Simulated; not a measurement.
# Au5K, HSE06: a self-consistent calculation at fixed positions

Program: an electronic-structure code (development build), plane waves with its own PAW datasets. The cell is strained, with displaced atoms. It was generated, and needn't be a real material.

## Input

Lengths are in Å, energies in eV and positions fractional. Keys for the starting density, mixing and convergence are left out.

```yaml
crystal:
  lattice:
    - [2.767296, 4.804193, 0.011277]
    - [-2.803004, 4.824809, -0.071045]
    - [0.065169, -0.027317, 4.420127]
  atoms:
    - { symbol: Au, position: [0.479903, 0.518465, 0.471793] }
    - { symbol: Au, position: [0.505235, 0.009659, 0.470655] }
    - { symbol: Au, position: [0.98859, 0.518294, 0.506362] }
    - { symbol: Au, position: [0.340515, 0.318979, 0.980146] }
    - { symbol: Au, position: [0.661801, 0.680241, 0.954069] }
    - { symbol: K, position: [0.993881, 0.008335, 0.993422] }
kpoints:
  mp_grid: { grid: [3, 2, 3], shift: [0, 0, 0] }
magnetization:
  spin_polarized: false
scf:
  occupations: { method: gaussian, width: 0.0402 }
hamiltonian:
  pseudopotentials: { kind: paw }
  xc: hse06
basis:
  ecutwfc: 420
```

## Result

The hybrid ran on the mesh above. Its free energy and density were then corrected to a 4×4×4 mesh, by adding the change that a PBE run showed between the two meshes.

- Free energy: -67300.4746 eV per cell, -11216.7458 eV per atom (its zero depends on the PAW datasets)
- Valence electrons: 104
- k-points at the start of the run: 10
- Spin: not polarised

Electrons near each atom are the smooth valence density's integral over a sphere (radii in Å: Au 1.40, K 1.40). The spheres may overlap, only waves up to 11 Å⁻¹ are summed, and the values aren't ionic charges.

| Atom | Electrons |
|---|---|
| Au 1 | 17.99 |
| Au 2 | 18.04 |
| Au 3 | 18.04 |
| Au 4 | 18.00 |
| Au 5 | 18.04 |
| K 6 | 7.91 |

Long-wave Fourier components of the smooth valence density, as its integral over the cell times exp(-iG·r), in electrons:

| h k l | d, Å | Re | Im |
|---|---|---|---|
| 0 1 0 | 4.835 | -21.8 | 2.26 |
| 1 1 0 | 4.814 | -25.6 | 2.28 |
| 1 0 0 | 4.806 | -25.2 | 0.05 |
| 0 0 1 | 4.418 | -8.62 | 1.62 |
| 0 1 -1 | 3.314 | 9.36 | -0.26 |
| 1 0 1 | 3.284 | 2.48 | 2.72 |
| 1 1 -1 | 3.275 | 2.68 | 1.53 |
| 1 1 1 | 3.236 | 6.42 | -4.46 |
| 1 0 -1 | 3.222 | 6.35 | -2.29 |
| 0 1 1 | 3.211 | 5.67 | -5.31 |
| 1 2 0 | 2.789 | 15.4 | 0.75 |
| 1 -1 0 | 2.784 | 15.3 | 0.49 |
| 2 1 0 | 2.772 | 15.5 | -3.32 |
| 0 2 0 | 2.418 | 19.3 | -5.88 |

This state isn't known to be the ground state.
